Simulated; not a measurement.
# Sr4Mo2Mg2O12, a composed functional: a self-consistent calculation at fixed positions

Program: an electronic-structure code (development build), plane waves with its own PAW datasets. The cell is disordered. It was generated, and needn't be a real material.

## Input

Lengths are in Å, energies in eV and positions fractional. Keys for the starting density, mixing and convergence are left out.

```yaml
crystal:
  lattice:
    - [5.83982, 0.273756, -0.708157]
    - [0.090042, 6.561941, -0.712555]
    - [-0.779114, 0.779594, 7.139654]
  atoms:
    - { symbol: Sr, position: [0.461249, 0.503632, 0.595304] }
    - { symbol: Sr, position: [0.935763, 0.689916, 0.047814] }
    - { symbol: Sr, position: [0.955563, 0.199007, 0.007997] }
    - { symbol: Sr, position: [0.501518, 0.287939, 0.191796] }
    - { symbol: Mo, position: [0.95603, 0.644157, 0.608637] }
    - { symbol: Mo, position: [0.029225, 0.025656, 0.483757] }
    - { symbol: Mg, position: [0.32178, 0.131192, 0.804895] }
    - { symbol: Mg, position: [0.660783, 0.073488, 0.635219] }
    - { symbol: O, position: [0.213097, 0.458807, 0.832001] }
    - { symbol: O, position: [0.472376, 0.828483, 0.764812] }
    - { symbol: O, position: [0.853029, 0.325073, 0.582991] }
    - { symbol: O, position: [0.333912, 0.178321, 0.454135] }
    - { symbol: O, position: [0.407002, 0.662082, 0.141645] }
    - { symbol: O, position: [0.499337, 0.907111, 0.075876] }
    - { symbol: O, position: [0.650407, 0.766629, 0.265396] }
    - { symbol: O, position: [0.647928, 0.96902, 0.913946] }
    - { symbol: O, position: [0.778558, 0.980679, 0.212007] }
    - { symbol: O, position: [0.481105, 0.54985, 0.940496] }
    - { symbol: O, position: [0.25025, 0.020605, 0.269254] }
    - { symbol: O, position: [0.487831, 0.844474, 0.453561] }
kpoints:
  mp_grid: { grid: [3, 3, 3], shift: [0.5, 0.5, 0.5] }
magnetization:
  spin_polarized: false
scf:
  occupations: { method: fermi_dirac }
  lower_state_search: "off"
hamiltonian:
  pseudopotentials: { kind: paw }
  xc:
    exchange: { pbe: { weight: 1.0, kappa: 0.994, mu: 0.2676 } }
    correlation: lda
basis:
  ecutwfc: 420
```

## Result

- Free energy: -35364.7991 eV per cell, -1768.2400 eV per atom (its zero depends on the PAW datasets)
- Energy extrapolated to zero smearing: -35364.5649 eV per cell
- Valence electrons: 160
- k-points at the start of the run: 14
- Spin: not polarised

Electrons near each atom are the smooth valence density's integral over a sphere (radii in Å: Sr 1.40, Mo 1.40, Mg 1.40, O 0.95). The spheres may overlap, only waves up to 11 Å⁻¹ are summed, and the values aren't ionic charges.

| Atom | Electrons |
|---|---|
| Sr 1 | 8.26 |
| Sr 2 | 8.12 |
| Sr 3 | 8.24 |
| Sr 4 | 8.21 |
| Mo 5 | 12.43 |
| Mo 6 | 12.51 |
| Mg 7 | 9.29 |
| Mg 8 | 9.44 |
| O 9 | 5.62 |
| O 10 | 5.55 |
| O 11 | 5.64 |
| O 12 | 5.68 |
| O 13 | 5.51 |
| O 14 | 5.53 |
| O 15 | 5.49 |
| O 16 | 5.70 |
| O 17 | 5.68 |
| O 18 | 5.52 |
| O 19 | 5.57 |
| O 20 | 5.47 |

Long-wave Fourier components of the smooth valence density, as its integral over the cell times exp(-iG·r), in electrons:

| h k l | d, Å | Re | Im |
|---|---|---|---|
| 0 0 1 | 7.045 | -6.30 | 7.58 |
| 0 1 0 | 6.583 | 22.3 | 3.67 |
| 1 0 0 | 5.728 | -16.9 | 1.77 |
| 1 0 -1 | 5.021 | -14.1 | -3.99 |
| 0 1 1 | 4.848 | -0.54 | -6.55 |
| 0 1 -1 | 4.773 | -12.2 | 15.3 |
| 1 1 0 | 4.489 | -12.7 | 1.28 |
| 1 -1 0 | 4.170 | 5.98 | 10.4 |
| 1 1 -1 | 4.101 | 1.62 | 10.9 |
| 1 0 1 | 4.029 | -7.33 | 2.19 |
| 1 -1 -1 | 3.892 | 0.18 | 25.9 |
| 1 1 1 | 3.534 | -10.6 | -5.12 |
| 0 0 2 | 3.523 | 8.83 | -17.5 |
| 1 0 -2 | 3.349 | -1.59 | 10.6 |

This state isn't known to be the ground state.
